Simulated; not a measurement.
# Bi2Na2F12, r2SCAN: a self-consistent calculation at fixed positions

Program: an electronic-structure code (development build), plane waves with its own PAW datasets. The cell is a slab in vacuum. It was generated, and needn't be a real material.

## Input

Lengths are in Å, energies in eV and positions fractional. Keys for the starting density, mixing and convergence are left out.

```yaml
crystal:
  lattice:
    - [6.02877, 0.0, 0.0]
    - [-2.732261, -4.857462, 0.0]
    - [0.0, 0.0, 25.3231241]
  atoms:
    - { symbol: Bi, position: [0.858489, 0.307806, 0.4497523] }
    - { symbol: Bi, position: [0.548538, 0.650775, 0.62802584] }
    - { symbol: Na, position: [0.403613, 0.519129, 0.3536571] }
    - { symbol: Na, position: [0.181064, 0.908809, 0.52973352] }
    - { symbol: F, position: [0.206946, 0.862322, 0.33566159] }
    - { symbol: F, position: [0.950873, 0.195574, 0.51565478] }
    - { symbol: F, position: [0.04856, 0.666696, 0.43863911] }
    - { symbol: F, position: [0.799109, 0.065904, 0.6261346] }
    - { symbol: F, position: [0.11245, 0.21553, 0.4163165] }
    - { symbol: F, position: [0.859615, 0.563979, 0.59354556] }
    - { symbol: F, position: [0.653022, 0.284111, 0.37129451] }
    - { symbol: F, position: [0.433439, 0.685471, 0.55321326] }
    - { symbol: F, position: [0.598675, 0.896093, 0.45120187] }
    - { symbol: F, position: [0.377036, 0.25381, 0.62779382] }
    - { symbol: F, position: [0.559223, 0.351449, 0.49205194] }
    - { symbol: F, position: [0.338762, 0.73199, 0.66433841] }
kpoints:
  mp_grid: { grid: [4, 4, 1], shift: [0.0, 0.0, 0.0] }
magnetization:
  spin_polarized: false
scf:
  occupations: { method: fermi_dirac }
  lower_state_search: "off"
hamiltonian:
  pseudopotentials: { kind: paw }
  xc: r2scan
efield:
  axis: 3
  dipole_correction: true
basis:
  ecutwfc: 500
```

## Result

- Free energy: -37511.0908 eV per cell, -2344.4432 eV per atom (its zero depends on the PAW datasets)
- Energy extrapolated to zero smearing: -37510.9675 eV per cell
- Valence electrons: 132
- k-points at the start of the run: 10
- Spin: not polarised

Electrons near each atom are the smooth valence density's integral over a sphere (radii in Å: Bi 1.40, Na 1.40, F 0.96). The spheres may overlap, only waves up to 11 Å⁻¹ are summed, and the values aren't ionic charges.

| Atom | Electrons |
|---|---|
| Bi 1 | 13.38 |
| Bi 2 | 13.35 |
| Na 3 | 8.09 |
| Na 4 | 8.11 |
| F 5 | 6.50 |
| F 6 | 6.73 |
| F 7 | 6.83 |
| F 8 | 6.65 |
| F 9 | 6.71 |
| F 10 | 6.60 |
| F 11 | 6.61 |
| F 12 | 6.70 |
| F 13 | 6.67 |
| F 14 | 6.72 |
| F 15 | 6.64 |
| F 16 | 6.83 |

Long-wave Fourier components of the smooth valence density, as its integral over the cell times exp(-iG·r), in electrons:

| h k l | d, Å | Re | Im |
|---|---|---|---|
| 0 0 1 | 25.323 | -106 | 3.79 |
| 0 0 2 | 12.662 | 45.4 | -4.04 |
| 0 0 3 | 8.441 | 9.22 | -0.77 |
| 0 0 4 | 6.331 | -28.4 | 9.10 |
| 1 0 0 | 5.255 | -10.8 | 0.35 |
| 1 0 1 | 5.145 | 0.24 | -14.1 |
| 1 0 -1 | 5.145 | 7.50 | 5.70 |
| 0 0 5 | 5.065 | 13.3 | -16.9 |
| 1 -1 0 | 4.989 | -7.81 | 9.40 |
| 1 -1 1 | 4.894 | -1.04 | 1.15 |
| 1 -1 -1 | 4.894 | 16.2 | -15.4 |
| 0 1 0 | 4.857 | -10.2 | -0.06 |
| 1 0 2 | 4.853 | 14.0 | 24.9 |
| 1 0 -2 | 4.853 | 7.94 | -3.58 |

This state isn't known to be the ground state.
